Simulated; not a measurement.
# Ce2Si2Rh2, a composed functional: a self-consistent calculation at fixed positions

Program: an electronic-structure code (development build), plane waves with its own PAW datasets. The cell is a known structure type with other elements put in, at an estimated volume. It was generated, and needn't be a real material.

## Input

Lengths are in Å, energies in eV and positions fractional. Keys for the starting density, mixing and convergence are left out.

```yaml
crystal:
  lattice:
    - [4.110634, 0.0, 0.0]
    - [0.0, 4.110634, 0.0]
    - [0.0, 0.0, 6.862258]
  atoms:
    - { symbol: Ce, position: [0.25, 0.25, 0.679] }
    - { symbol: Ce, position: [0.75, 0.75, 0.321] }
    - { symbol: Si, position: [0.25, 0.25, 0.175] }
    - { symbol: Si, position: [0.75, 0.75, 0.825] }
    - { symbol: Rh, position: [0.75, 0.25, 0.0] }
    - { symbol: Rh, position: [0.25, 0.75, 0.0] }
kpoints:
  mp_grid: { grid: [3, 3, 2], shift: [0, 0, 0] }
magnetization:
  spin_polarized: false
scf:
  occupations: { method: fermi_dirac }
hamiltonian:
  pseudopotentials: { kind: paw }
  xc:
    exchange: hjs_pbesol
    correlation: pbesol
    exx: { coeff: 0.317, omega: 0.28 }
basis:
  ecutwfc: 420
```

## Result

The hybrid ran on the mesh above. Its free energy and density were then corrected to a 5×5×3 mesh, by adding the change that a PBEsol run showed between the two meshes.

- Free energy: -27025.5376 eV per cell, -4504.2563 eV per atom (its zero depends on the PAW datasets)
- Valence electrons: 66
- k-points at the start of the run: 6
- Spin: not polarised

Electrons near each atom are the smooth valence density's integral over a sphere (radii in Å: Ce 1.40, Si 1.40, Rh 1.40). The spheres may overlap, only waves up to 11 Å⁻¹ are summed, and the values aren't ionic charges.

| Atom | Electrons |
|---|---|
| Ce 1 | 9.27 |
| Ce 2 | 9.27 |
| Si 3 | 3.85 |
| Si 4 | 3.85 |
| Rh 5 | 16.77 |
| Rh 6 | 16.77 |

Long-wave Fourier components of the smooth valence density, as its integral over the cell times exp(-iG·r), in electrons:

| h k l | d, Å | Re | Im |
|---|---|---|---|
| 0 0 1 | 6.862 | 25.4 | 0.00 |
| 0 1 1 | 3.526 | 7.46 | 0.00 |
| 0 1 -1 | 3.526 | -7.46 | 0.00 |
| 1 0 1 | 3.526 | 7.46 | 0.00 |
| 1 0 -1 | 3.526 | -7.46 | 0.00 |
| 0 0 2 | 3.431 | 14.8 | 0.00 |
| 1 1 0 | 2.907 | 10.7 | 0.00 |
| 1 -1 0 | 2.907 | -10.7 | 0.00 |
| 1 1 1 | 2.676 | 21.7 | 0.00 |
| 1 1 -1 | 2.676 | 21.7 | 0.00 |
| 1 -1 1 | 2.676 | -21.7 | 0.00 |
| 1 -1 -1 | 2.676 | -21.7 | 0.00 |
| 0 1 2 | 2.634 | -6.28 | 0.00 |
| 0 1 -2 | 2.634 | 6.28 | 0.00 |

This state isn't known to be the ground state.
